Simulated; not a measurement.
# Ir4Sb4S4, LDA: a self-consistent calculation at fixed positions

Program: an electronic-structure code (development build), plane waves with its own PAW datasets. The cell is strained, with displaced atoms. It was generated, and needn't be a real material.

## Input

Lengths are in Å, energies in eV and positions fractional. Keys for the starting density, mixing and convergence are left out.

```yaml
crystal:
  lattice:
    - [6.261464, 0.021976, 0.015021]
    - [0.021976, 6.09707, -0.029619]
    - [0.015021, -0.029619, 6.155449]
  atoms:
    - { symbol: Ir, position: [0.987688, 0.256516, 0.003964] }
    - { symbol: Ir, position: [0.006773, 0.727574, 0.515407] }
    - { symbol: Ir, position: [0.51394, 0.254092, 0.499688] }
    - { symbol: Ir, position: [0.495233, 0.728889, 0.005765] }
    - { symbol: Sb, position: [0.379841, 0.629725, 0.379353] }
    - { symbol: Sb, position: [0.61889, 0.366932, 0.880208] }
    - { symbol: Sb, position: [0.121899, 0.622339, 0.879067] }
    - { symbol: Sb, position: [0.881164, 0.378845, 0.379431] }
    - { symbol: S, position: [0.62596, 0.874148, 0.622334] }
    - { symbol: S, position: [0.376189, 0.124227, 0.119001] }
    - { symbol: S, position: [0.87555, 0.860701, 0.1241] }
    - { symbol: S, position: [0.131467, 0.12633, 0.622115] }
kpoints:
  mp_grid: { grid: [3, 3, 3], shift: [0.0, 0.0, 0.0] }
magnetization:
  spin_polarized: false
scf:
  occupations: { method: fermi_dirac }
  lower_state_search: "off"
hamiltonian:
  pseudopotentials: { kind: paw }
  xc: lda
total_charge: -2
basis:
  ecutwfc: 420
```

## Result

- Free energy: -75451.3181 eV per cell, -6287.6098 eV per atom (its zero depends on the PAW datasets)
- Energy extrapolated to zero smearing: -75451.2134 eV per cell
- Valence electrons: 154
- k-points at the start of the run: 14
- Spin: not polarised

Electrons near each atom are the smooth valence density's integral over a sphere (radii in Å: Ir 1.40, Sb 1.40, S 1.32). The spheres may overlap, only waves up to 11 Å⁻¹ are summed, and the values aren't ionic charges.

| Atom | Electrons |
|---|---|
| Ir 1 | 16.25 |
| Ir 2 | 16.34 |
| Ir 3 | 16.24 |
| Ir 4 | 16.29 |
| Sb 5 | 13.49 |
| Sb 6 | 13.54 |
| Sb 7 | 13.54 |
| Sb 8 | 13.56 |
| S 9 | 5.35 |
| S 10 | 5.34 |
| S 11 | 5.33 |
| S 12 | 5.31 |

Long-wave Fourier components of the smooth valence density, as its integral over the cell times exp(-iG·r), in electrons:

| h k l | d, Å | Re | Im |
|---|---|---|---|
| 1 0 0 | 6.261 | -0.22 | 1.03 |
| 0 0 1 | 6.155 | 0.11 | 0.50 |
| 0 1 0 | 6.097 | -27.6 | -0.09 |
| 1 0 1 | 4.400 | 0.10 | 1.25 |
| 1 1 0 | 4.384 | 15.7 | 0.37 |
| 1 0 -1 | 4.379 | -0.52 | -1.19 |
| 0 1 -1 | 4.353 | 0.19 | -0.76 |
| 1 -1 0 | 4.353 | -18.2 | -0.28 |
| 0 1 1 | 4.311 | -0.35 | -0.28 |
| 1 1 -1 | 3.577 | 14.3 | -25.5 |
| 1 -1 1 | 3.571 | 13.5 | 25.9 |
| 1 1 1 | 3.565 | -9.88 | -25.6 |
| 1 -1 -1 | 3.537 | -8.58 | 26.3 |
| 2 0 0 | 3.131 | 43.4 | -0.47 |

This state isn't known to be the ground state.
